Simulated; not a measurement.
# Mn4Tb2, r2SCAN: a self-consistent calculation at fixed positions

Program: an electronic-structure code (development build), plane waves with its own PAW datasets. The cell matches entry 1539314 of the Crystallography Open Database, at 1.042 times its volume per atom.

## Input

Lengths are in Å, energies in eV and positions fractional. Keys for the starting density, mixing and convergence are left out.

```yaml
crystal:
  lattice:
    - [0.0, 3.862253, 3.862253]
    - [3.862253, 0.0, 3.862253]
    - [3.862253, 3.862253, 0.0]
  atoms:
    - { symbol: Mn, position: [0.625, 0.625, 0.625] }
    - { symbol: Mn, position: [0.125, 0.625, 0.625] }
    - { symbol: Mn, position: [0.625, 0.625, 0.125] }
    - { symbol: Mn, position: [0.625, 0.125, 0.625] }
    - { symbol: Tb, position: [0.0, 0.0, 0.0] }
    - { symbol: Tb, position: [0.25, 0.25, 0.25] }
kpoints:
  mp_grid: { grid: [4, 4, 4], shift: [0.0, 0.0, 0.0] }
magnetization:
  spin_polarized: false
scf:
  occupations: { method: fermi_dirac }
  lower_state_search: standard
hamiltonian:
  pseudopotentials: { kind: paw }
  xc: r2scan
basis:
  ecutwfc: 500
```

## Result

- Free energy: -35513.2587 eV per cell, -5918.8765 eV per atom (its zero depends on the PAW datasets)
- Energy extrapolated to zero smearing: -35513.0319 eV per cell
- Valence electrons: 98
- k-points at the start of the run: 36 (the crystal's symmetry wasn't imposed)
- Spin: not polarised

Electrons near each atom are the smooth valence density's integral over a sphere (radii in Å: Mn 1.40, Tb 1.40). The spheres may overlap, only waves up to 11 Å⁻¹ are summed, and the values aren't ionic charges.

| Atom | Electrons |
|---|---|
| Mn 1 | 14.32 |
| Mn 2 | 14.32 |
| Mn 3 | 14.32 |
| Mn 4 | 14.32 |
| Tb 5 | 16.80 |
| Tb 6 | 16.80 |

Long-wave Fourier components of the smooth valence density, as the integral over the cell of the density times exp(-iG·r), in electrons:

| h k l | d, Å | Re | Im |
|---|---|---|---|
| 0 0 1 | 4.460 | -3.07 | 3.07 |
| 0 1 0 | 4.460 | -3.07 | 3.07 |
| 1 0 0 | 4.460 | -3.07 | 3.07 |
| 1 1 1 | 4.460 | -3.07 | -3.07 |
| 0 1 -1 | 2.731 | 21.4 | 0.00 |
| 1 0 -1 | 2.731 | 21.4 | 0.00 |
| 1 1 2 | 2.731 | 21.4 | 0.00 |
| 1 -1 0 | 2.731 | 21.4 | 0.00 |
| 1 2 1 | 2.731 | 21.4 | 0.00 |
| 2 1 1 | 2.731 | 21.4 | 0.00 |
| 0 1 2 | 2.329 | 21.3 | 21.3 |
| 0 2 1 | 2.329 | 21.3 | 21.3 |
| 1 0 2 | 2.329 | 21.3 | 21.3 |
| 1 1 -1 | 2.329 | 21.3 | -21.3 |

This state isn't known to be the ground state. Spin polarisation was switched off, and a magnetic state may lie much lower.
